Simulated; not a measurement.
# ICl6Cs2, HSE06: a self-consistent calculation at fixed positions

Program: an electronic-structure code (development build), plane waves with its own PAW datasets. The cell is a known structure type with other elements put in, then strained and with its atoms displaced. It was generated, and needn't be a real material.

## Input

Lengths are in Å, energies in eV and positions fractional. Keys for the starting density, mixing and convergence are left out.

```yaml
crystal:
  lattice:
    - [7.976241, 0.119075, -0.103098]
    - [-3.884998, 6.802106, 0.014392]
    - [-0.081758, -0.034024, 6.180714]
  atoms:
    - { symbol: I, position: [0.019589, 0.008238, 0.04332] }
    - { symbol: Cl, position: [0.207942, 0.825286, 0.26372] }
    - { symbol: Cl, position: [0.193333, 0.364922, 0.242845] }
    - { symbol: Cl, position: [0.660886, 0.816868, 0.26937] }
    - { symbol: Cl, position: [0.834645, 0.191236, 0.755596] }
    - { symbol: Cl, position: [0.354803, 0.176235, 0.756403] }
    - { symbol: Cl, position: [0.821278, 0.630072, 0.737962] }
    - { symbol: Cs, position: [0.346895, 0.67719, 0.740395] }
    - { symbol: Cs, position: [0.66693, 0.336561, 0.262804] }
kpoints:
  mp_grid: { grid: [2, 2, 2], shift: [0, 0, 0] }
magnetization:
  spin_polarized: false
scf:
  occupations: { method: fermi_dirac }
hamiltonian:
  pseudopotentials: { kind: paw }
  xc: hse06
basis:
  ecutwfc: 420
```

## Result

The hybrid ran on the mesh above. Its free energy and density were then corrected to a 3×3×3 mesh, by adding the change that a PBE run showed between the two meshes.

- Free energy: -25355.6864 eV per cell, -2817.2985 eV per atom (its zero depends on the PAW datasets)
- Valence electrons: 77
- k-points at the start of the run: 8
- Spin: not polarised

Electrons near each atom are the smooth valence density's integral over a sphere (radii in Å: I 1.40, Cl 1.28, Cs 1.40). The spheres may overlap, only waves up to 11 Å⁻¹ are summed, and the values aren't ionic charges.

| Atom | Electrons |
|---|---|
| I 1 | 14.53 |
| Cl 2 | 6.07 |
| Cl 3 | 6.06 |
| Cl 4 | 6.06 |
| Cl 5 | 6.05 |
| Cl 6 | 6.06 |
| Cl 7 | 6.07 |
| Cs 8 | 6.67 |
| Cs 9 | 6.67 |

Long-wave Fourier components of the smooth valence density, as its integral over the cell times exp(-iG·r), in electrons:

| h k l | d, Å | Re | Im |
|---|---|---|---|
| 1 0 0 | 6.983 | 9.83 | -1.90 |
| 0 1 0 | 6.859 | 10.2 | -0.74 |
| 1 -1 0 | 6.805 | 10.9 | -1.20 |
| 0 0 1 | 6.179 | 12.0 | -3.61 |
| 1 0 -1 | 4.693 | 14.8 | 0.16 |
| 0 1 -1 | 4.615 | 10.8 | 1.09 |
| 1 -1 -1 | 4.614 | 11.2 | 3.56 |
| 0 1 1 | 4.567 | 14.1 | -5.87 |
| 1 0 1 | 4.565 | 10.5 | -4.78 |
| 1 -1 1 | 4.536 | 13.8 | -4.47 |
| 1 1 0 | 4.018 | 12.0 | -4.17 |
| 2 -1 0 | 3.986 | 12.2 | -0.67 |
| 1 -2 0 | 3.917 | 12.3 | 0.29 |
| 2 0 0 | 3.492 | -6.95 | -0.03 |

This state isn't known to be the ground state.
